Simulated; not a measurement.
# Fe4Zn2As4, PBE with spin-orbit coupling: a self-consistent calculation at fixed positions

Program: an electronic-structure code (development build), plane waves with its own PAW datasets. The cell is a known structure type with other elements put in, at an estimated volume. It was generated, and needn't be a real material.

## Input

Lengths are in Å, energies in eV and positions fractional. Keys for the starting density, mixing and convergence are left out.

```yaml
crystal:
  lattice:
    - [3.671106, 0.0, 0.0]
    - [1.835553, -6.996955, 0.0]
    - [0.0, 0.0, -6.415494]
  atoms:
    - { symbol: Fe, position: [0.70535, 0.5893, 0.53265] }
    - { symbol: Fe, position: [0.29465, 0.4107, 0.03265] }
    - { symbol: Fe, position: [0.53542, 0.92916, 0.20223] }
    - { symbol: Fe, position: [0.46458, 0.07084, 0.70223] }
    - { symbol: Zn, position: [0.90593, 0.18814, 0.35003] }
    - { symbol: Zn, position: [0.09407, 0.81186, 0.85003] }
    - { symbol: As, position: [0.93936, 0.12128, 0.9999] }
    - { symbol: As, position: [0.06064, 0.87872, 0.4999] }
    - { symbol: As, position: [0.66727, 0.66546, 0.9285] }
    - { symbol: As, position: [0.33273, 0.33454, 0.4285] }
kpoints:
  mp_grid: { grid: [5, 3, 3], shift: [0.0, 0.5, 0.0] }
magnetization:
  noncollinear: true
  spin_orbit: true
scf:
  occupations: { method: cold, width: 0.0144 }
hamiltonian:
  pseudopotentials: { kind: paw_fr }
  xc: pbe
basis:
  ecutwfc: 420
```

## Result

- Free energy: -43977.1855 eV per cell, -4397.7186 eV per atom (its zero depends on the PAW datasets)
- Energy extrapolated to zero smearing: -43977.1856 eV per cell
- Valence electrons: 148
- k-points at the start of the run: 16
- Spin: spinor wavefunctions, with every site's spin moment under 0.01 μB

Electrons near each atom are the smooth valence density's integral over a sphere (radii in Å: Fe 1.40, Zn 1.40, As 1.40). The spheres may overlap, only waves up to 11 Å⁻¹ are summed, and the values aren't ionic charges.

| Atom | Electrons |
|---|---|
| Fe 1 | 15.27 |
| Fe 2 | 15.27 |
| Fe 3 | 15.49 |
| Fe 4 | 15.49 |
| Zn 5 | 12.15 |
| Zn 6 | 12.15 |
| As 7 | 14.27 |
| As 8 | 14.27 |
| As 9 | 14.50 |
| As 10 | 14.50 |

Long-wave Fourier components of the smooth valence density, as its integral over the cell times exp(-iG·r), in electrons:

| h k l | d, Å | Re | Im |
|---|---|---|---|
| 0 1 0 | 6.997 | 16.0 | 0.00 |
| 0 1 1 | 4.729 | -16.1 | 2.38 |
| 0 1 -1 | 4.729 | 16.1 | 2.38 |
| 1 0 0 | 3.551 | -6.47 | 0.00 |
| 1 1 0 | 3.551 | -6.47 | 0.00 |
| 0 2 0 | 3.498 | 3.61 | 0.00 |
| 0 0 2 | 3.208 | 30.7 | 10.0 |
| 1 0 1 | 3.107 | 0.27 | -2.27 |
| 1 0 -1 | 3.107 | -0.27 | -2.27 |
| 1 1 1 | 3.107 | -0.27 | 2.27 |
| 1 1 -1 | 3.107 | 0.27 | 2.27 |
| 0 2 1 | 3.071 | 19.6 | -3.61 |
| 0 2 -1 | 3.071 | -19.6 | -3.61 |
| 0 1 2 | 2.916 | -28.1 | -5.73 |

This state isn't known to be the ground state.
